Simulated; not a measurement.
# Si4Re4La2, PBE: a self-consistent calculation at fixed positions

Program: an electronic-structure code (development build), plane waves with its own PAW datasets. The cell is disordered. It was generated, and needn't be a real material.

## Input

Lengths are in Å, energies in eV and positions fractional. Keys for the starting density, mixing and convergence are left out.

```yaml
crystal:
  lattice:
    - [4.881724, 0.085427, -0.940069]
    - [-0.226262, 7.156956, -0.354527]
    - [0.853814, -0.291849, 5.628323]
  atoms:
    - { symbol: Si, position: [0.23659, 0.185526, 0.022232] }
    - { symbol: Si, position: [0.6655, 0.109392, 0.802214] }
    - { symbol: Re, position: [0.391794, 0.853673, 0.039285] }
    - { symbol: Re, position: [0.227186, 0.161208, 0.57803] }
    - { symbol: Re, position: [0.382592, 0.520672, 0.750241] }
    - { symbol: Re, position: [0.837622, 0.052366, 0.232272] }
    - { symbol: La, position: [0.91263, 0.772617, 0.607326] }
    - { symbol: La, position: [0.89651, 0.505111, 0.071208] }
    - { symbol: Si, position: [0.408121, 0.546537, 0.315319] }
    - { symbol: Si, position: [0.764162, 0.341876, 0.511843] }
kpoints:
  mp_grid: { grid: [4, 3, 3], shift: [0.5, 0.0, 0.0] }
magnetization:
  spin_polarized: false
scf:
  occupations: { method: fermi_dirac }
  lower_state_search: "off"
hamiltonian:
  pseudopotentials: { kind: paw }
  xc: pbe
basis:
  ecutwfc: 420
```

## Result

- Free energy: -58511.7431 eV per cell, -5851.1743 eV per atom (its zero depends on the PAW datasets)
- Energy extrapolated to zero smearing: -58511.6226 eV per cell
- Valence electrons: 98
- k-points at the start of the run: 18
- Spin: not polarised

Electrons near each atom are the smooth valence density's integral over a sphere (radii in Å: Si 1.40, Re 1.40, La 1.40). The spheres may overlap, only waves up to 11 Å⁻¹ are summed, and the values aren't ionic charges.

| Atom | Electrons |
|---|---|
| Si 1 | 3.51 |
| Si 2 | 3.47 |
| Re 3 | 13.38 |
| Re 4 | 13.50 |
| Re 5 | 13.59 |
| Re 6 | 13.51 |
| La 7 | 8.33 |
| La 8 | 8.44 |
| Si 9 | 3.38 |
| Si 10 | 3.51 |

Long-wave Fourier components of the smooth valence density, as its integral over the cell times exp(-iG·r), in electrons:

| h k l | d, Å | Re | Im |
|---|---|---|---|
| 0 1 0 | 7.130 | 5.78 | -0.81 |
| 0 0 1 | 5.664 | 3.26 | 4.35 |
| 1 0 0 | 4.968 | -1.00 | -8.04 |
| 0 1 -1 | 4.681 | -0.06 | 24.9 |
| 0 1 1 | 4.224 | -1.36 | -2.88 |
| 1 -1 0 | 4.093 | 7.36 | 9.01 |
| 1 1 0 | 4.059 | 3.88 | -2.37 |
| 1 0 -1 | 3.813 | -23.3 | 10.4 |
| 1 0 1 | 3.661 | 7.78 | -6.63 |
| 0 2 0 | 3.565 | 10.3 | -8.79 |
| 1 1 -1 | 3.456 | 6.22 | -5.45 |
| 1 -1 1 | 3.360 | -14.1 | 17.7 |
| 1 -1 -1 | 3.277 | -24.8 | -4.71 |
| 0 2 -1 | 3.171 | 6.24 | 15.8 |

This state isn't known to be the ground state.
